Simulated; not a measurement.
# Ru2O4, PBE +U: a self-consistent calculation at fixed positions

Program: an electronic-structure code (development build), plane waves with its own PAW datasets. The cell is a known structure type with other elements put in, at an estimated volume. It was generated, and needn't be a real material.

## Input

Lengths are in Å, energies in eV and positions fractional. Keys for the starting density, mixing and convergence are left out.

```yaml
crystal:
  lattice:
    - [4.5799513, 0.0, 0.0]
    - [0.0, 4.5799513, 0.0]
    - [0.0, 0.0, 3.01063866]
  atoms:
    - { symbol: Ru, position: [0.0, 0.0, 0.0], spin: 4.0 }
    - { symbol: Ru, position: [0.5, 0.5, 0.5], spin: -4.0 }
    - { symbol: O, position: [0.304, 0.304, 0.0] }
    - { symbol: O, position: [0.696, 0.696, 0.0] }
    - { symbol: O, position: [0.804, 0.196, 0.5] }
    - { symbol: O, position: [0.196, 0.804, 0.5] }
kpoints:
  mp_grid: { grid: [4, 4, 6], shift: [0.5, 0.5, 0.5] }
magnetization:
  spin_polarized: true
scf:
  occupations: { method: gaussian, width: 0.0896 }
hamiltonian:
  pseudopotentials: { kind: paw }
  xc: pbe
  hubbard:
    projectors: all-electron-ortho-atomic
    sites: [{ species: Ru, l: d, u_eff: 2.9 }]
basis:
  ecutwfc: 420
```

## Result

- Free energy: -14018.1346 eV per cell, -2336.3558 eV per atom (its zero depends on the PAW datasets)
- Energy extrapolated to zero smearing: -14018.1343 eV per cell
- Valence electrons: 56
- k-points at the start of the run: 18
- Spin: collinear
- Total spin moment of the cell: about 0.0 μB

Electrons near each atom are the smooth valence density's integral over a sphere (radii in Å: Ru 1.40, O 0.95). The spheres may overlap, only waves up to 11 Å⁻¹ are summed, and the values aren't ionic charges. The spin moments are the program's own, from other spheres that don't overlap.

| Atom | Electrons | Spin moment, μB |
|---|---|---|
| Ru 1 | 15.81 | 0.98 |
| Ru 2 | 15.81 | -0.98 |
| O 3 | 5.76 | -0.02 |
| O 4 | 5.76 | -0.02 |
| O 5 | 5.76 | 0.02 |
| O 6 | 5.76 | 0.02 |

Long-wave Fourier components of the smooth valence density, as its integral over the cell times exp(-iG·r), in electrons:

| h k l | d, Å | Re | Im |
|---|---|---|---|
| 1 1 0 | 3.239 | 22.1 | 0.00 |
| 1 -1 0 | 3.239 | 22.1 | 0.00 |
| 0 1 1 | 2.516 | 10.7 | 0.00 |
| 0 1 -1 | 2.516 | 10.7 | 0.00 |
| 1 0 1 | 2.516 | 10.7 | 0.00 |
| 1 0 -1 | 2.516 | 10.7 | 0.00 |
| 0 2 0 | 2.290 | 3.21 | 0.00 |
| 2 0 0 | 2.290 | 3.21 | 0.00 |
| 1 1 1 | 2.205 | -12.0 | 0.00 |
| 1 1 -1 | 2.205 | -12.0 | 0.00 |
| 1 -1 1 | 2.205 | 12.0 | 0.00 |
| 1 -1 -1 | 2.205 | 12.0 | 0.00 |
| 1 2 0 | 2.048 | 7.54 | 0.00 |
| 1 -2 0 | 2.048 | -7.54 | 0.00 |

This state isn't known to be the ground state.
